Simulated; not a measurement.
# Tl6Y2, BLYP: a self-consistent calculation at fixed positions

Program: an electronic-structure code (development build), plane waves with its own PAW datasets. The cell is strained, with displaced atoms. It was generated, and needn't be a real material.

## Input

Lengths are in Å, energies in eV and positions fractional. Keys for the starting density, mixing and convergence are left out.

```yaml
crystal:
  lattice:
    - [4.696262, 0.015546, -4.6258]
    - [0.008906, 4.609187, -0.006641]
    - [4.69466, 0.002265, 4.624198]
  atoms:
    - { symbol: Tl, position: [0.28872, 0.490237, 0.744907] }
    - { symbol: Tl, position: [0.744609, 0.497562, 0.266866] }
    - { symbol: Tl, position: [0.996679, 0.983552, 0.491971] }
    - { symbol: Tl, position: [0.491392, 0.023269, 0.98604] }
    - { symbol: Tl, position: [0.249418, 0.483984, 0.2006] }
    - { symbol: Tl, position: [0.746033, 0.44092, 0.730141] }
    - { symbol: "Y", position: [0.016377, 0.044903, 0.001018] }
    - { symbol: "Y", position: [0.500965, 0.991143, 0.504658] }
kpoints:
  mp_grid: { grid: [3, 4, 3], shift: [0.0, 0.0, 0.0] }
magnetization:
  spin_polarized: false
scf:
  occupations: { method: tetrahedron }
  lower_state_search: "off"
hamiltonian:
  pseudopotentials: { kind: paw }
  xc: blyp
basis:
  ecutwfc: 420
```

## Result

- Free energy: -76553.8817 eV per cell, -9569.2352 eV per atom (its zero depends on the PAW datasets)
- Valence electrons: 100
- k-points at the start of the run: 19
- Spin: not polarised

Electrons near each atom are the smooth valence density's integral over a sphere (radii in Å: Tl 1.40, Y 1.40). The spheres may overlap, only waves up to 11 Å⁻¹ are summed, and the values aren't ionic charges.

| Atom | Electrons |
|---|---|
| Tl 1 | 11.47 |
| Tl 2 | 11.42 |
| Tl 3 | 11.40 |
| Tl 4 | 11.47 |
| Tl 5 | 11.46 |
| Tl 6 | 11.46 |
| Y 7 | 8.92 |
| Y 8 | 8.93 |

Long-wave Fourier components of the smooth valence density, as its integral over the cell times exp(-iG·r), in electrons:

| h k l | d, Å | Re | Im |
|---|---|---|---|
| 1 0 0 | 6.591 | -3.34 | -0.94 |
| 0 0 1 | 6.589 | 0.45 | 1.13 |
| 1 0 1 | 4.695 | -3.70 | -10.4 |
| 1 0 -1 | 4.625 | -4.20 | -2.54 |
| 0 1 0 | 4.609 | -3.86 | -7.35 |
| 1 1 0 | 3.786 | 3.83 | -0.54 |
| 0 1 1 | 3.778 | 2.02 | -3.57 |
| 0 1 -1 | 3.776 | -3.52 | -4.82 |
| 1 -1 0 | 3.769 | 0.67 | -0.70 |
| 1 1 1 | 3.296 | -5.67 | 4.95 |
| 2 0 0 | 3.296 | -3.04 | 2.44 |
| 0 0 2 | 3.294 | -2.09 | -3.57 |
| 1 -1 1 | 3.283 | -3.61 | 1.18 |
| 1 1 -1 | 3.269 | -3.87 | -1.84 |

This state isn't known to be the ground state.
